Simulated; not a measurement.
# AgBiSe2, PBE: a self-consistent calculation at fixed positions

Program: an electronic-structure code (development build), plane waves with its own PAW datasets. The cell matches entry 9011022 of the Crystallography Open Database, at 1.046 times its volume per atom.

## Input

Lengths are in Å, energies in eV and positions fractional. Keys for the starting density, mixing and convergence are left out.

```yaml
crystal:
  lattice:
    - [1.253473, -4.036825, 0.0]
    - [0.0, 2.213012, -3.601354]
    - [5.873619, 4.036825, 0.0]
  atoms:
    - { symbol: Ag, position: [0.0, 0.0, 0.0] }
    - { symbol: Bi, position: [0.5, 0.5, 0.5] }
    - { symbol: Se, position: [0.26, 0.74, 0.78] }
    - { symbol: Se, position: [0.74, 0.26, 0.22] }
kpoints:
  mp_grid: { grid: [5, 5, 3], shift: [0.0, 0.0, 0.5] }
magnetization:
  spin_polarized: false
scf:
  occupations: { method: cold, width: 0.2115 }
  lower_state_search: "off"
hamiltonian:
  pseudopotentials: { kind: paw }
  xc: pbe
basis:
  ecutwfc: 420
```

## Result

- Free energy: -30926.1559 eV per cell, -7731.5390 eV per atom (its zero depends on the PAW datasets)
- Energy extrapolated to zero smearing: -30926.1598 eV per cell
- Valence electrons: 66
- k-points at the start of the run: 24
- Spin: not polarised

Electrons near each atom are the smooth valence density's integral over a sphere (radii in Å: Ag 1.40, Bi 1.40, Se 1.40). The spheres may overlap, only waves up to 11 Å⁻¹ are summed, and the values aren't ionic charges.

| Atom | Electrons |
|---|---|
| Ag 1 | 17.89 |
| Bi 2 | 12.57 |
| Se 3 | 14.93 |
| Se 4 | 14.93 |

Long-wave Fourier components of the smooth valence density, as its integral over the cell times exp(-iG·r), in electrons:

| h k l | d, Å | Re | Im |
|---|---|---|---|
| 0 0 1 | 6.696 | 10.0 | 0.00 |
| 1 -1 -1 | 3.601 | 3.39 | 0.00 |
| 0 1 0 | 3.601 | 3.39 | 0.00 |
| 1 0 0 | 3.601 | 3.39 | 0.00 |
| 1 0 -1 | 3.439 | -0.70 | 0.00 |
| 1 -1 0 | 3.439 | -0.70 | 0.00 |
| 0 1 1 | 3.439 | -0.70 | 0.00 |
| 0 0 2 | 3.348 | 0.62 | 0.00 |
| 0 1 -1 | 2.958 | 41.1 | 0.00 |
| 1 0 1 | 2.958 | 41.1 | 0.00 |
| 1 -1 -2 | 2.958 | 41.1 | 0.00 |
| 0 1 2 | 2.706 | -1.50 | 0.00 |
| 1 0 -2 | 2.706 | -1.50 | 0.00 |
| 1 -1 1 | 2.706 | -1.50 | 0.00 |

This state isn't known to be the ground state.
